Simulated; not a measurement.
# Ho2Rh2, PBE +U: a self-consistent calculation at fixed positions

Program: an electronic-structure code (development build), plane waves with its own PAW datasets. The cell is a known structure type with other elements put in, at an estimated volume. It was generated, and needn't be a real material.

## Input

Lengths are in Å, energies in eV and positions fractional. Keys for the starting density, mixing and convergence are left out.

```yaml
crystal:
  lattice:
    - [6.70540542, 0.0, 0.0]
    - [0.0, 3.35270271, 0.0]
    - [0.0, 0.0, 3.35270271]
  atoms:
    - { symbol: Ho, position: [0.25, 0.5, 0.5], spin: 4.0 }
    - { symbol: Ho, position: [0.75, 0.5, 0.5], spin: 4.0 }
    - { symbol: Rh, position: [0.0, 0.0, 0.0], spin: 1.0 }
    - { symbol: Rh, position: [0.5, 0.0, 0.0], spin: 1.0 }
kpoints:
  mp_grid: { grid: [3, 5, 5], shift: [0.5, 0.5, 0.5] }
magnetization:
  spin_polarized: true
scf:
  occupations: { method: fermi_dirac }
hamiltonian:
  pseudopotentials: { kind: paw }
  xc: pbe
  hubbard:
    projectors: atomic
    sites:
      - { species: Ho, l: f, u_eff: 7.01 }
      - { species: Rh, l: d, u_eff: 0.97 }
basis:
  ecutwfc: 420
```

## Result

- Free energy: -35445.4025 eV per cell, -8861.3506 eV per atom (its zero depends on the PAW datasets)
- Energy extrapolated to zero smearing: -35445.3545 eV per cell
- Valence electrons: 76
- k-points at the start of the run: 38 (the crystal's symmetry wasn't imposed)
- Spin: collinear
- Total spin moment of the cell: about 8.2 μB

Electrons near each atom are the smooth valence density's integral over a sphere (radii in Å: Ho 1.40, Rh 1.40). The spheres may overlap, only waves up to 11 Å⁻¹ are summed, and the values aren't ionic charges. The spin moments are the program's own, from other spheres that don't overlap.

| Atom | Electrons | Spin moment, μB |
|---|---|---|
| Ho 1 | 18.96 | 4.05 |
| Ho 2 | 18.96 | 4.05 |
| Rh 3 | 16.34 | -0.04 |
| Rh 4 | 16.34 | -0.04 |

Long-wave Fourier components of the smooth valence density, as its integral over the cell times exp(-iG·r), in electrons:

| h k l | d, Å | Re | Im |
|---|---|---|---|
| 0 0 1 | 3.353 | -5.34 | 0.00 |
| 0 1 0 | 3.353 | -5.34 | 0.00 |
| 2 0 0 | 3.353 | -5.33 | 0.00 |
| 0 1 1 | 2.371 | 39.0 | 0.00 |
| 0 1 -1 | 2.371 | 39.0 | 0.00 |
| 2 0 1 | 2.371 | 38.9 | 0.00 |
| 2 0 -1 | 2.371 | 38.9 | 0.00 |
| 2 1 0 | 2.371 | 38.9 | 0.00 |
| 2 -1 0 | 2.371 | 38.9 | 0.00 |
| 2 1 1 | 1.936 | -5.22 | 0.00 |
| 2 1 -1 | 1.936 | -5.22 | 0.00 |
| 2 -1 1 | 1.936 | -5.22 | 0.00 |
| 2 -1 -1 | 1.936 | -5.22 | 0.00 |
| 0 0 2 | 1.676 | 24.0 | 0.00 |

This state isn't known to be the ground state. An open f shell has many self-consistent states, and a run often ends in a higher one.
